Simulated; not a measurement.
# Sb2Te2I2Rh, r2SCAN: a self-consistent calculation at fixed positions

Program: an electronic-structure code (development build), plane waves with its own PAW datasets. The cell is a crystal's, with a point defect. It was generated, and needn't be a real material.

## Input

Lengths are in Å, energies in eV and positions fractional. Keys for the starting density, mixing and convergence are left out.

```yaml
crystal:
  lattice:
    - [8.134169, -0.176589, -0.1676]
    - [0.213417, 6.248412, 3.79107]
    - [-1.329312, -1.067792, 3.871259]
  atoms:
    - { symbol: Sb, position: [0.747635, 0.512952, 0.622849] }
    - { symbol: Sb, position: [0.244511, 0.484939, 0.377882] }
    - { symbol: Te, position: [0.092326, 0.261106, 0.924336] }
    - { symbol: Te, position: [0.898959, 0.759366, 0.054357] }
    - { symbol: I, position: [0.628776, 0.192457, 0.202529] }
    - { symbol: I, position: [0.368121, 0.798778, 0.782697] }
    - { symbol: Rh, position: [0.019299, 0.001471, 0.565107] }
kpoints:
  mp_grid: { grid: [3, 3, 5], shift: [0.0, 0.5, 0.0] }
magnetization:
  spin_polarized: false
scf:
  occupations: { method: fermi_dirac, width: 0.0318 }
  lower_state_search: "off"
hamiltonian:
  pseudopotentials: { kind: paw }
  xc: r2scan
basis:
  ecutwfc: 500
```

## Result

- Free energy: -48458.5832 eV per cell, -6922.6547 eV per atom (its zero depends on the PAW datasets)
- Energy extrapolated to zero smearing: -48458.5736 eV per cell
- Valence electrons: 113
- k-points at the start of the run: 23
- Spin: not polarised

Electrons near each atom are the smooth valence density's integral over a sphere (radii in Å: Sb 1.40, Te 1.40, I 1.40, Rh 1.40). The spheres may overlap, only waves up to 11 Å⁻¹ are summed, and the values aren't ionic charges.

| Atom | Electrons |
|---|---|
| Sb 1 | 12.86 |
| Sb 2 | 12.88 |
| Te 3 | 14.08 |
| Te 4 | 14.02 |
| I 5 | 15.02 |
| I 6 | 15.03 |
| Rh 7 | 15.99 |

Long-wave Fourier components of the smooth valence density, as its integral over the cell times exp(-iG·r), in electrons:

| h k l | d, Å | Re | Im |
|---|---|---|---|
| 1 0 0 | 7.658 | 18.5 | -1.43 |
| 0 1 0 | 7.052 | -1.04 | -0.03 |
| 1 1 0 | 5.435 | 10.1 | -0.90 |
| 1 -1 0 | 4.971 | 5.21 | 0.18 |
| 1 0 -1 | 4.035 | -7.32 | -3.01 |
| 1 -1 -1 | 3.910 | -4.87 | -3.90 |
| 0 0 1 | 3.855 | -0.12 | 6.77 |
| 0 1 1 | 3.836 | -9.13 | 3.79 |
| 2 0 0 | 3.829 | -2.29 | -3.70 |
| 0 2 0 | 3.526 | -7.36 | 1.75 |
| 2 1 0 | 3.499 | -10.6 | -2.77 |
| 2 0 -1 | 3.339 | 22.3 | -1.81 |
| 1 2 0 | 3.317 | 20.2 | 1.55 |
| 2 -1 0 | 3.246 | 68.1 | 0.20 |

This state isn't known to be the ground state.
